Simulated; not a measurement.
# HSiSnCa, PBE: a self-consistent calculation at fixed positions

Program: an electronic-structure code (development build), plane waves with its own PAW datasets. The cell is a known structure type with other elements put in, then strained and with its atoms displaced. It was generated, and needn't be a real material.

## Input

Lengths are in Å, energies in eV and positions fractional. Keys for the starting density, mixing and convergence are left out.

```yaml
crystal:
  lattice:
    - [4.069028, -0.110127, 0.097648]
    - [-2.129887, 3.731961, -0.078346]
    - [0.113681, -0.039685, 4.912974]
  atoms:
    - { symbol: H, position: [0.662004, 0.318048, 0.916244] }
    - { symbol: Si, position: [0.308111, 0.679827, 0.412869] }
    - { symbol: Sn, position: [0.670478, 0.343477, 0.550071] }
    - { symbol: Ca, position: [0.030796, 0.013289, 0.997763] }
kpoints:
  mp_grid: { grid: [5, 5, 4], shift: [0.0, 0.0, 0.0] }
magnetization:
  spin_polarized: false
scf:
  occupations: { method: tetrahedron }
  lower_state_search: "off"
hamiltonian:
  pseudopotentials: { kind: paw }
  xc: pbe
basis:
  ecutwfc: 420
```

## Result

- Free energy: -8492.2309 eV per cell, -2123.0577 eV per atom (its zero depends on the PAW datasets)
- Valence electrons: 29
- k-points at the start of the run: 51
- Spin: not polarised

Electrons near each atom are the smooth valence density's integral over a sphere (radii in Å: H 0.66, Si 1.40, Sn 1.40, Ca 1.40). The spheres may overlap, only waves up to 11 Å⁻¹ are summed, and the values aren't ionic charges.

| Atom | Electrons |
|---|---|
| H 1 | 0.68 |
| Si 2 | 3.55 |
| Sn 3 | 12.65 |
| Ca 4 | 8.47 |

Long-wave Fourier components of the smooth valence density, as its integral over the cell times exp(-iG·r), in electrons:

| h k l | d, Å | Re | Im |
|---|---|---|---|
| 0 0 1 | 4.909 | -4.36 | 2.60 |
| 0 1 0 | 3.673 | 0.13 | -7.58 |
| 1 -1 0 | 3.636 | 0.38 | -8.48 |
| 1 0 0 | 3.478 | 0.73 | 5.95 |
| 1 -1 1 | 2.992 | 12.4 | 4.19 |
| 0 1 -1 | 2.961 | 6.99 | 5.76 |
| 0 1 1 | 2.921 | 12.6 | 3.33 |
| 1 0 1 | 2.883 | 5.97 | -7.43 |
| 1 -1 -1 | 2.856 | 6.21 | 5.80 |
| 1 0 -1 | 2.795 | 11.3 | -5.15 |
| 0 0 2 | 2.454 | 10.6 | -2.98 |
| 1 -2 0 | 2.147 | 10.4 | 0.47 |
| 1 -1 2 | 2.082 | -0.96 | -3.21 |
| 0 1 -2 | 2.054 | 3.46 | -5.85 |

This state isn't known to be the ground state.
